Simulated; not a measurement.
# Sr2Hg2, a composed functional: a self-consistent calculation at fixed positions

Program: an electronic-structure code (development build), plane waves with its own PAW datasets. The cell is a slab in vacuum. It was generated, and needn't be a real material.

## Input

Lengths are in Å, energies in eV and positions fractional. Keys for the starting density, mixing and convergence are left out.

```yaml
crystal:
  lattice:
    - [4.008598, 0.0, 0.0]
    - [-0.126746, 3.989777, 0.0]
    - [0.0, 0.0, 19.905855]
  atoms:
    - { symbol: Sr, position: [0.076039, 0.96877, 0.059816] }
    - { symbol: Sr, position: [0.997065, 0.986408, 0.22817] }
    - { symbol: Hg, position: [0.589698, 0.459423, 0.133101] }
    - { symbol: Hg, position: [0.541952, 0.506628, 0.348492] }
kpoints:
  mp_grid: { grid: [5, 5, 1], shift: [0.0, 0.0, 0.0] }
magnetization:
  spin_polarized: false
scf:
  occupations: { method: fermi_dirac, width: 0.0357 }
  lower_state_search: "off"
hamiltonian:
  pseudopotentials: { kind: paw }
  xc: { exchange: { b88: 0.5, pbe: 0.5 }, correlation: lda }
basis:
  ecutwfc: 420
```

## Result

- Free energy: -35046.8388 eV per cell, -8761.7097 eV per atom (its zero depends on the PAW datasets)
- Energy extrapolated to zero smearing: -35046.8315 eV per cell
- Valence electrons: 60
- k-points at the start of the run: 13
- Spin: not polarised

Electrons near each atom are the smooth valence density's integral over a sphere (radii in Å: Sr 1.40, Hg 1.40). The spheres may overlap, only waves up to 11 Å⁻¹ are summed, and the values aren't ionic charges.

| Atom | Electrons |
|---|---|
| Sr 1 | 8.09 |
| Sr 2 | 8.06 |
| Hg 3 | 18.74 |
| Hg 4 | 18.51 |

Long-wave Fourier components of the smooth valence density, as its integral over the cell times exp(-iG·r), in electrons:

| h k l | d, Å | Re | Im |
|---|---|---|---|
| 0 0 1 | 19.906 | 12.2 | -44.0 |
| 0 0 2 | 9.953 | -10.3 | -9.73 |
| 0 0 3 | 6.635 | 2.84 | -15.8 |
| 0 0 4 | 4.976 | -23.0 | -10.3 |
| 1 0 0 | 4.007 | -16.1 | 9.49 |
| 0 1 0 | 3.990 | -18.0 | -1.53 |
| 0 0 5 | 3.981 | -6.42 | 17.7 |
| 1 0 1 | 3.928 | 13.8 | 14.0 |
| 1 0 -1 | 3.928 | -2.73 | -12.8 |
| 0 1 1 | 3.912 | 3.72 | 13.2 |
| 0 1 -1 | 3.912 | 6.48 | -16.8 |
| 1 0 2 | 3.717 | 6.44 | -10.1 |
| 1 0 -2 | 3.717 | 1.62 | 2.02 |
| 0 1 2 | 3.703 | 1.42 | -4.57 |

This state isn't known to be the ground state.
